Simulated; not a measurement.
# Rh3Pa, PBE: a self-consistent calculation at fixed positions

Program: an electronic-structure code (development build), plane waves with its own PAW datasets. The cell is strained, with displaced atoms. It was generated, and needn't be a real material.

## Input

Lengths are in Å, energies in eV and positions fractional. Keys for the starting density, mixing and convergence are left out.

```yaml
crystal:
  lattice:
    - [4.091496, 0.181382, 0.081769]
    - [0.181382, 4.085397, -0.051514]
    - [0.081769, -0.051514, 4.054645]
  atoms:
    - { symbol: Rh, position: [0.086875, 0.521073, 0.491097] }
    - { symbol: Rh, position: [0.593394, 0.001068, 0.547369] }
    - { symbol: Rh, position: [0.617598, 0.516675, 0.951045] }
    - { symbol: Pa, position: [0.064899, 0.973068, 0.004051] }
kpoints:
  mp_grid: { grid: [5, 5, 5], shift: [0.5, 0.5, 0.0] }
magnetization:
  spin_polarized: false
scf:
  occupations: { method: fermi_dirac, width: 0.0872 }
  lower_state_search: "off"
hamiltonian:
  pseudopotentials: { kind: paw }
  xc: pbe
basis:
  ecutwfc: 420
```

## Result

- Free energy: -32859.2409 eV per cell, -8214.8102 eV per atom (its zero depends on the PAW datasets)
- Energy extrapolated to zero smearing: -32859.1882 eV per cell
- Valence electrons: 64
- k-points at the start of the run: 63
- Spin: not polarised

Electrons near each atom are the smooth valence density's integral over a sphere (radii in Å: Rh 1.40, Pa 1.40). The spheres may overlap, only waves up to 11 Å⁻¹ are summed, and the values aren't ionic charges.

| Atom | Electrons |
|---|---|
| Rh 1 | 16.43 |
| Rh 2 | 16.46 |
| Rh 3 | 16.48 |
| Pa 4 | 9.99 |

Long-wave Fourier components of the smooth valence density, as its integral over the cell times exp(-iG·r), in electrons:

| h k l | d, Å | Re | Im |
|---|---|---|---|
| 1 0 0 | 4.077 | -2.71 | 6.43 |
| 0 1 0 | 4.072 | -5.77 | 4.28 |
| 0 0 1 | 4.051 | -5.87 | 6.89 |
| 1 1 0 | 3.019 | -5.53 | 3.67 |
| 1 0 1 | 2.936 | -8.09 | -0.64 |
| 0 1 -1 | 2.913 | -4.98 | 0.06 |
| 0 1 1 | 2.833 | -5.40 | 0.89 |
| 1 0 -1 | 2.815 | 0.13 | 10.1 |
| 1 -1 0 | 2.760 | -6.11 | 1.37 |
| 1 1 1 | 2.433 | 22.8 | -17.0 |
| 1 1 -1 | 2.409 | 20.8 | -16.7 |
| 1 -1 1 | 2.333 | 22.9 | -13.3 |
| 1 -1 -1 | 2.232 | 21.0 | -13.2 |
| 2 0 0 | 2.038 | 7.59 | -20.4 |

This state isn't known to be the ground state.
